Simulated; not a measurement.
# Cu2As4, PBE0: a self-consistent calculation at fixed positions

Program: an electronic-structure code (development build), plane waves with its own PAW datasets. The cell is a known structure type with other elements put in, at an estimated volume. It was generated, and needn't be a real material.

## Input

Lengths are in Å, energies in eV and positions fractional. Keys for the starting density, mixing and convergence are left out.

```yaml
crystal:
  lattice:
    - [4.878248, 0.0, 0.0]
    - [0.0, 5.941104, 0.0]
    - [0.0, 0.0, 3.633414]
  atoms:
    - { symbol: Cu, position: [0.0, 0.0, 0.0] }
    - { symbol: Cu, position: [0.5, 0.5, 0.5] }
    - { symbol: As, position: [0.2017, 0.3691, 0.0] }
    - { symbol: As, position: [0.7983, 0.6309, 0.0] }
    - { symbol: As, position: [0.7017, 0.1309, 0.5] }
    - { symbol: As, position: [0.2983, 0.8691, 0.5] }
kpoints:
  mp_grid: { grid: [3, 2, 3], shift: [0, 0, 0] }
magnetization:
  spin_polarized: false
scf:
  occupations: { method: gaussian, width: 0.0272 }
hamiltonian:
  pseudopotentials: { kind: paw }
  xc: pbe0
basis:
  ecutwfc: 420
```

## Result

The hybrid ran on the mesh above. Its free energy and density were then corrected to a 4×3×5 mesh, by adding the change that a PBE run showed between the two meshes.

- Free energy: -32676.4471 eV per cell, -5446.0745 eV per atom (its zero depends on the PAW datasets)
- Valence electrons: 98
- k-points at the start of the run: 8
- Spin: not polarised

Electrons near each atom are the smooth valence density's integral over a sphere (radii in Å: Cu 1.40, As 1.40). The spheres may overlap, only waves up to 11 Å⁻¹ are summed, and the values aren't ionic charges.

| Atom | Electrons |
|---|---|
| Cu 1 | 19.02 |
| Cu 2 | 19.02 |
| As 3 | 14.02 |
| As 4 | 14.02 |
| As 5 | 14.02 |
| As 6 | 14.02 |

Long-wave Fourier components of the smooth valence density, as its integral over the cell times exp(-iG·r), in electrons:

| h k l | d, Å | Re | Im |
|---|---|---|---|
| 1 1 0 | 3.770 | 22.6 | 0.00 |
| 1 -1 0 | 3.770 | 22.6 | 0.00 |
| 0 1 1 | 3.100 | 1.80 | 0.00 |
| 0 1 -1 | 3.100 | 1.80 | 0.00 |
| 0 2 0 | 2.971 | 26.1 | 0.00 |
| 1 0 1 | 2.914 | 40.5 | 0.00 |
| 1 0 -1 | 2.914 | 40.5 | 0.00 |
| 1 1 1 | 2.616 | -25.4 | 0.00 |
| 1 1 -1 | 2.616 | -25.4 | 0.00 |
| 1 -1 1 | 2.616 | 25.4 | 0.00 |
| 1 -1 -1 | 2.616 | 25.4 | 0.00 |
| 1 2 0 | 2.537 | 33.6 | 0.00 |
| 1 -2 0 | 2.537 | -33.6 | 0.00 |
| 2 0 0 | 2.439 | -2.12 | 0.00 |

This state isn't known to be the ground state.
